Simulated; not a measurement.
# PdPtF6, PBE +U with spin-orbit coupling: a self-consistent calculation at fixed positions

Program: an electronic-structure code (development build), plane waves with its own PAW datasets. The cell matches entry 1538920 of the Crystallography Open Database, at 0.985 times its volume per atom.

## Input

Lengths are in Å, energies in eV and positions fractional. Keys for the starting density, mixing and convergence are left out.

```yaml
crystal:
  lattice:
    - [5.012832, 0.0, 0.0]
    - [-2.506416, 4.341244, 0.0]
    - [0.0, -2.894159, 4.748161]
  atoms:
    - { symbol: Pd, position: [0.0, 0.0, 0.0], spin: 1, spin_axis: [1.0, 0.0, 0.0] }
    - { symbol: Pt, position: [0.5, 0.0, 0.5] }
    - { symbol: F, position: [0.2743, 0.1651, 0.7361] }
    - { symbol: F, position: [0.571, 0.8453, 0.7361] }
    - { symbol: F, position: [0.8908, 0.4618, 0.7361] }
    - { symbol: F, position: [0.7257, 0.8349, 0.2639] }
    - { symbol: F, position: [0.429, 0.1547, 0.2639] }
    - { symbol: F, position: [0.1092, 0.5382, 0.2639] }
kpoints:
  mp_grid: { grid: [4, 5, 4], shift: [0.0, 0.5, 0.5] }
magnetization:
  noncollinear: true
  spin_orbit: true
scf:
  occupations: { method: cold, width: 0.146 }
hamiltonian:
  pseudopotentials: { kind: paw_fr }
  xc: pbe
  hubbard:
    projectors: all-electron-ortho-atomic
    sites: [{ species: Pd, l: d, u_eff: 1.49 }]
basis:
  ecutwfc: 420
```

## Result

- Free energy: -24375.8587 eV per cell, -3046.9823 eV per atom (its zero depends on the PAW datasets)
- Energy extrapolated to zero smearing: -24375.8587 eV per cell
- Valence electrons: 78
- k-points at the start of the run: 40
- Spin: spinor wavefunctions
- Total spin moment of the cell: about (1.9, -0.1, 0.0) μB

Electrons near each atom are the smooth valence density's integral over a sphere (radii in Å: Pd 1.40, Pt 1.40, F 0.96). The spheres may overlap, only waves up to 11 Å⁻¹ are summed, and the values aren't ionic charges. The spin moments are the program's own, under a smooth weight round each atom that overlaps its neighbours', so an atom can show some of a neighbour's spin and they needn't add up to the total.

| Atom | Electrons | Spin moment (x, y, z), μB |
|---|---|---|
| Pd 1 | 16.91 | 1.30, 0.00, 0.00 |
| Pt 2 | 17.84 | 0.10, -0.04, 0.00 |
| F 3 | 6.73 | 0.11, -0.01, 0.00 |
| F 4 | 6.73 | 0.11, -0.01, 0.00 |
| F 5 | 6.73 | 0.11, -0.01, 0.00 |
| F 6 | 6.73 | 0.11, -0.01, 0.00 |
| F 7 | 6.73 | 0.11, -0.01, 0.00 |
| F 8 | 6.73 | 0.11, -0.01, 0.00 |

Eigenvalues of the Hubbard occupation matrices (spin and orbital together):

- Pd 1 4d: 0.27 0.27 0.97 0.97 0.99 0.99 0.99 0.99 0.99 0.99

Long-wave Fourier components of the smooth valence density, as its integral over the cell times exp(-iG·r), in electrons:

| h k l | d, Å | Re | Im |
|---|---|---|---|
| 0 0 1 | 4.748 | -2.77 | 0.00 |
| 0 1 -1 | 4.153 | -2.77 | 0.00 |
| 1 0 0 | 4.153 | -2.77 | 0.00 |
| 1 -1 0 | 4.153 | -2.77 | 0.00 |
| 0 1 0 | 3.707 | 26.6 | 0.00 |
| 1 0 -1 | 3.707 | 26.6 | 0.00 |
| 1 -1 1 | 3.707 | 26.6 | 0.00 |
| 1 0 1 | 2.753 | 19.9 | 0.00 |
| 1 -1 -1 | 2.753 | 19.9 | 0.00 |
| 0 1 -2 | 2.753 | 19.9 | 0.00 |
| 1 1 -1 | 2.506 | 4.55 | 0.00 |
| 1 -2 1 | 2.506 | 4.55 | 0.00 |
| 2 -1 0 | 2.506 | 4.55 | 0.00 |
| 0 1 1 | 2.382 | 3.52 | 0.00 |

This state isn't known to be the ground state.
